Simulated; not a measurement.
# Ba2Na2O6B, r2SCAN: a self-consistent calculation at fixed positions

Program: an electronic-structure code (development build), plane waves with its own PAW datasets. The cell is a crystal's, with a point defect. It was generated, and needn't be a real material.

## Input

Lengths are in Å, energies in eV and positions fractional. Keys for the starting density, mixing and convergence are left out.

```yaml
crystal:
  lattice:
    - [4.789386, 2.735613, 0.002848]
    - [4.805326, -2.763038, 0.029391]
    - [0.933395, 0.026436, -6.178739]
  atoms:
    - { symbol: Ba, position: [0.671527, 0.664343, 0.258472] }
    - { symbol: Ba, position: [0.335343, 0.334337, 0.765863] }
    - { symbol: Na, position: [0.011669, 0.973981, 0.016539] }
    - { symbol: Na, position: [0.991031, 0.011542, 0.501564] }
    - { symbol: O, position: [0.817717, 0.795518, 0.817796] }
    - { symbol: O, position: [0.205547, 0.195052, 0.190059] }
    - { symbol: O, position: [0.821379, 0.395748, 0.713387] }
    - { symbol: O, position: [0.611744, 0.184459, 0.309808] }
    - { symbol: O, position: [0.199925, 0.585025, 0.287796] }
    - { symbol: O, position: [0.374409, 0.832409, 0.716136] }
    - { symbol: B, position: [0.336382, 0.315312, 0.266519] }
kpoints:
  mp_grid: { grid: [4, 4, 3], shift: [0.0, 0.0, 0.5] }
magnetization:
  spin_polarized: false
scf:
  occupations: { method: fermi_dirac, width: 0.0261 }
  lower_state_search: "off"
hamiltonian:
  pseudopotentials: { kind: paw }
  xc: r2scan
basis:
  ecutwfc: 500
```

## Result

- Free energy: -18479.4575 eV per cell, -1679.9507 eV per atom (its zero depends on the PAW datasets)
- Energy extrapolated to zero smearing: -18479.4532 eV per cell
- Valence electrons: 77
- k-points at the start of the run: 26
- Spin: not polarised

Electrons near each atom are the smooth valence density's integral over a sphere (radii in Å: Ba 1.40, Na 1.40, O 0.95, B 1.15). The spheres may overlap, only waves up to 11 Å⁻¹ are summed, and the values aren't ionic charges.

| Atom | Electrons |
|---|---|
| Ba 1 | 7.36 |
| Ba 2 | 7.37 |
| Na 3 | 8.38 |
| Na 4 | 8.44 |
| O 5 | 5.39 |
| O 6 | 5.90 |
| O 7 | 5.36 |
| O 8 | 5.89 |
| O 9 | 5.94 |
| O 10 | 5.38 |
| B 11 | 5.90 |

Long-wave Fourier components of the smooth valence density, as its integral over the cell times exp(-iG·r), in electrons:

| h k l | d, Å | Re | Im |
|---|---|---|---|
| 0 0 1 | 6.182 | -1.47 | -3.07 |
| 0 1 0 | 4.772 | 7.51 | -1.89 |
| 1 1 0 | 4.746 | 4.83 | 2.72 |
| 1 0 0 | 4.743 | 8.12 | -2.67 |
| 1 1 1 | 4.062 | 1.13 | 1.44 |
| 1 0 1 | 3.920 | -1.43 | -0.47 |
| 0 1 1 | 3.903 | -3.08 | 2.96 |
| 0 1 -1 | 3.664 | 6.82 | 1.69 |
| 1 0 -1 | 3.624 | 7.04 | -2.95 |
| 1 1 -1 | 3.524 | -10.8 | -0.01 |
| 0 0 2 | 3.091 | -17.2 | 1.53 |
| 1 1 2 | 2.783 | 4.94 | -1.41 |
| 1 2 0 | 2.751 | 14.3 | 0.41 |
| 1 -1 0 | 2.749 | 12.7 | -1.67 |

This state isn't known to be the ground state.
